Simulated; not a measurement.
# Ag3Ge3Gd3, PBE: a self-consistent calculation at fixed positions

Program: an electronic-structure code (development build), plane waves with its own PAW datasets. The cell is a known structure type with other elements put in, at an estimated volume. It was generated, and needn't be a real material.

## Input

Lengths are in Å, energies in eV and positions fractional. Keys for the starting density, mixing and convergence are left out.

```yaml
crystal:
  lattice:
    - [3.60789087, 6.2490471, 0.0]
    - [-3.60789087, 6.2490471, 0.0]
    - [0.0, 0.0, 4.25548117]
  atoms:
    - { symbol: Ag, position: [0.2498, 0.7502, 0.5] }
    - { symbol: Ag, position: [0.7502, 0.0, 0.5] }
    - { symbol: Ag, position: [0.0, 0.2498, 0.5] }
    - { symbol: Ge, position: [0.0, 0.0, 0.0] }
    - { symbol: Ge, position: [0.3333, 0.3334, 0.5] }
    - { symbol: Ge, position: [0.6667, 0.6666, 0.5] }
    - { symbol: Gd, position: [0.5825, 0.4175, 0.0] }
    - { symbol: Gd, position: [0.4175, 0.0, 0.0] }
    - { symbol: Gd, position: [0.0, 0.5825, 0.0] }
kpoints:
  mp_grid: { grid: [3, 3, 4], shift: [0.0, 0.0, 0.0] }
magnetization:
  spin_polarized: true
scf:
  occupations: { method: fermi_dirac }
hamiltonian:
  pseudopotentials: { kind: paw }
  xc: pbe
basis:
  ecutwfc: 420
```

## Result

- Free energy: -63659.1542 eV per cell, -7073.2394 eV per atom (its zero depends on the PAW datasets)
- Energy extrapolated to zero smearing: -63659.1062 eV per cell
- Valence electrons: 153
- k-points at the start of the run: 12
- Spin: collinear
- Total spin moment of the cell: about 21.2 μB

Electrons near each atom are the smooth valence density's integral over a sphere (radii in Å: Ag 1.40, Ge 1.40, Gd 1.40). The spheres may overlap, only waves up to 11 Å⁻¹ are summed, and the values aren't ionic charges. The spin moments are the program's own, from other spheres that don't overlap.

| Atom | Electrons | Spin moment, μB |
|---|---|---|
| Ag 1 | 18.07 | -0.01 |
| Ag 2 | 18.07 | -0.01 |
| Ag 3 | 18.07 | -0.01 |
| Ge 4 | 13.01 | -0.03 |
| Ge 5 | 13.14 | -0.04 |
| Ge 6 | 13.14 | -0.04 |
| Gd 7 | 15.71 | 6.96 |
| Gd 8 | 15.71 | 6.96 |
| Gd 9 | 15.71 | 6.96 |

Long-wave Fourier components of the smooth valence density, as its integral over the cell times exp(-iG·r), in electrons:

| h k l | d, Å | Re | Im |
|---|---|---|---|
| 0 1 0 | 6.249 | 5.75 | 0.00 |
| 1 0 0 | 6.249 | 5.76 | 0.00 |
| 1 1 0 | 6.249 | 5.76 | 0.00 |
| 0 0 1 | 4.255 | -17.8 | 0.00 |
| 1 2 0 | 3.608 | 3.31 | 6.17 |
| 1 -1 0 | 3.608 | 3.31 | 6.17 |
| 2 1 0 | 3.608 | 3.31 | -6.17 |
| 0 1 1 | 3.517 | -1.54 | 0.00 |
| 0 1 -1 | 3.517 | -1.54 | 0.00 |
| 1 0 1 | 3.517 | -1.55 | 0.00 |
| 1 0 -1 | 3.517 | -1.55 | 0.00 |
| 1 1 1 | 3.517 | -1.55 | 0.00 |
| 1 1 -1 | 3.517 | -1.55 | 0.00 |
| 0 2 0 | 3.124 | 8.58 | 0.00 |

This state isn't known to be the ground state.
